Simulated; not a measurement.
# Ni4ZrIn, PBE: a self-consistent calculation at fixed positions

Program: an electronic-structure code (development build), plane waves with its own PAW datasets. The cell is a known structure type with other elements put in, at an estimated volume. It was generated, and needn't be a real material.

## Input

Lengths are in Å, energies in eV and positions fractional. Keys for the starting density, mixing and convergence are left out.

```yaml
crystal:
  lattice:
    - [0.0, 3.535679, 3.535679]
    - [3.535679, 0.0, 3.535679]
    - [3.535679, 3.535679, 0.0]
  atoms:
    - { symbol: Ni, position: [0.625, 0.625, 0.625] }
    - { symbol: Ni, position: [0.125, 0.625, 0.625] }
    - { symbol: Ni, position: [0.625, 0.625, 0.125] }
    - { symbol: Ni, position: [0.625, 0.125, 0.625] }
    - { symbol: Zr, position: [0.0, 0.0, 0.0] }
    - { symbol: In, position: [0.25, 0.25, 0.25] }
kpoints:
  mp_grid: { grid: [5, 5, 5], shift: [0.0, 0.0, 0.0] }
magnetization:
  spin_polarized: false
scf:
  occupations: { method: fermi_dirac, width: 0.0703 }
  lower_state_search: "off"
hamiltonian:
  pseudopotentials: { kind: paw }
  xc: pbe
basis:
  ecutwfc: 420
```

## Result

- Free energy: -33142.7739 eV per cell, -5523.7956 eV per atom (its zero depends on the PAW datasets)
- Energy extrapolated to zero smearing: -33142.7230 eV per cell
- Valence electrons: 97
- k-points at the start of the run: 10
- Spin: not polarised

Electrons near each atom are the smooth valence density's integral over a sphere (radii in Å: Ni 1.38, Zr 1.40, In 1.40). The spheres may overlap, only waves up to 11 Å⁻¹ are summed, and the values aren't ionic charges.

| Atom | Electrons |
|---|---|
| Ni 1 | 17.76 |
| Ni 2 | 17.76 |
| Ni 3 | 17.76 |
| Ni 4 | 17.76 |
| Zr 5 | 9.82 |
| In 6 | 11.43 |

Long-wave Fourier components of the smooth valence density, as its integral over the cell times exp(-iG·r), in electrons:

| h k l | d, Å | Re | Im |
|---|---|---|---|
| 0 0 1 | 4.083 | -13.8 | 12.3 |
| 0 1 0 | 4.083 | -13.8 | 12.3 |
| 1 0 0 | 4.083 | -13.8 | 12.3 |
| 1 1 1 | 4.083 | -13.8 | -12.3 |
| 0 1 1 | 3.536 | -1.64 | 0.00 |
| 1 0 1 | 3.536 | -1.64 | 0.00 |
| 1 1 0 | 3.536 | -1.64 | 0.00 |
| 0 1 -1 | 2.500 | 10.9 | 0.00 |
| 1 0 -1 | 2.500 | 10.9 | 0.00 |
| 1 1 2 | 2.500 | 10.9 | 0.00 |
| 1 -1 0 | 2.500 | 10.9 | 0.00 |
| 1 2 1 | 2.500 | 10.9 | 0.00 |
| 2 1 1 | 2.500 | 10.9 | 0.00 |
| 0 1 2 | 2.132 | 19.1 | 20.7 |

This state isn't known to be the ground state.
